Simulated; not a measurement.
# MgSnNi2, PBE +U: a self-consistent calculation at fixed positions

Program: an electronic-structure code (development build), plane waves with its own PAW datasets. The cell matches entry 1522736 of the Crystallography Open Database, at 1.020 times its volume per atom.

## Input

Lengths are in Å, energies in eV and positions fractional. Keys for the starting density, mixing and convergence are left out.

```yaml
crystal:
  lattice:
    - [0.0, 3.068186, 3.068186]
    - [3.068186, 0.0, 3.068186]
    - [3.068186, 3.068186, 0.0]
  atoms:
    - { symbol: Mg, position: [0.5, 0.5, 0.5] }
    - { symbol: Sn, position: [0.0, 0.0, 0.0] }
    - { symbol: Ni, position: [0.25, 0.25, 0.25] }
    - { symbol: Ni, position: [0.75, 0.75, 0.75] }
kpoints:
  mp_grid: { grid: [5, 5, 5], shift: [0.0, 0.0, 0.0] }
magnetization:
  spin_polarized: false
scf:
  occupations: { method: fermi_dirac }
  lower_state_search: "off"
hamiltonian:
  pseudopotentials: { kind: paw }
  xc: pbe
  hubbard:
    projectors: all-electron-ortho-atomic
    sites: [{ species: Ni, l: d, u_eff: 3.14 }]
basis:
  ecutwfc: 420
```

## Result

- Free energy: -19626.0209 eV per cell, -4906.5052 eV per atom (its zero depends on the PAW datasets)
- Energy extrapolated to zero smearing: -19625.9915 eV per cell
- Valence electrons: 60
- k-points at the start of the run: 10
- Spin: not polarised

Electrons near each atom are the smooth valence density's integral over a sphere (radii in Å: Mg 1.40, Sn 1.40, Ni 1.38). The spheres may overlap, only waves up to 11 Å⁻¹ are summed, and the values aren't ionic charges.

| Atom | Electrons |
|---|---|
| Mg 1 | 9.31 |
| Sn 2 | 12.50 |
| Ni 3 | 17.70 |
| Ni 4 | 17.70 |

Eigenvalues of the Hubbard occupation matrices (for one spin):

- Ni 3 3d: 0.92 0.92 0.92 0.92 0.92
- Ni 4 3d: 0.92 0.92 0.92 0.92 0.92

Long-wave Fourier components of the smooth valence density, as its integral over the cell times exp(-iG·r), in electrons:

| h k l | d, Å | Re | Im |
|---|---|---|---|
| 0 0 1 | 3.543 | 1.64 | 0.00 |
| 0 1 0 | 3.543 | 1.64 | 0.00 |
| 1 0 0 | 3.543 | 1.64 | 0.00 |
| 1 1 1 | 3.543 | 1.64 | 0.00 |
| 0 1 1 | 3.068 | -12.2 | 0.00 |
| 1 0 1 | 3.068 | -12.2 | 0.00 |
| 1 1 0 | 3.068 | -12.2 | 0.00 |
| 0 1 -1 | 2.170 | 34.2 | 0.00 |
| 1 0 -1 | 2.170 | 34.2 | 0.00 |
| 1 1 2 | 2.170 | 34.2 | 0.00 |
| 1 -1 0 | 2.170 | 34.2 | 0.00 |
| 1 2 1 | 2.170 | 34.2 | 0.00 |
| 2 1 1 | 2.170 | 34.2 | 0.00 |
| 0 1 2 | 1.850 | -0.79 | 0.00 |

This state isn't known to be the ground state.
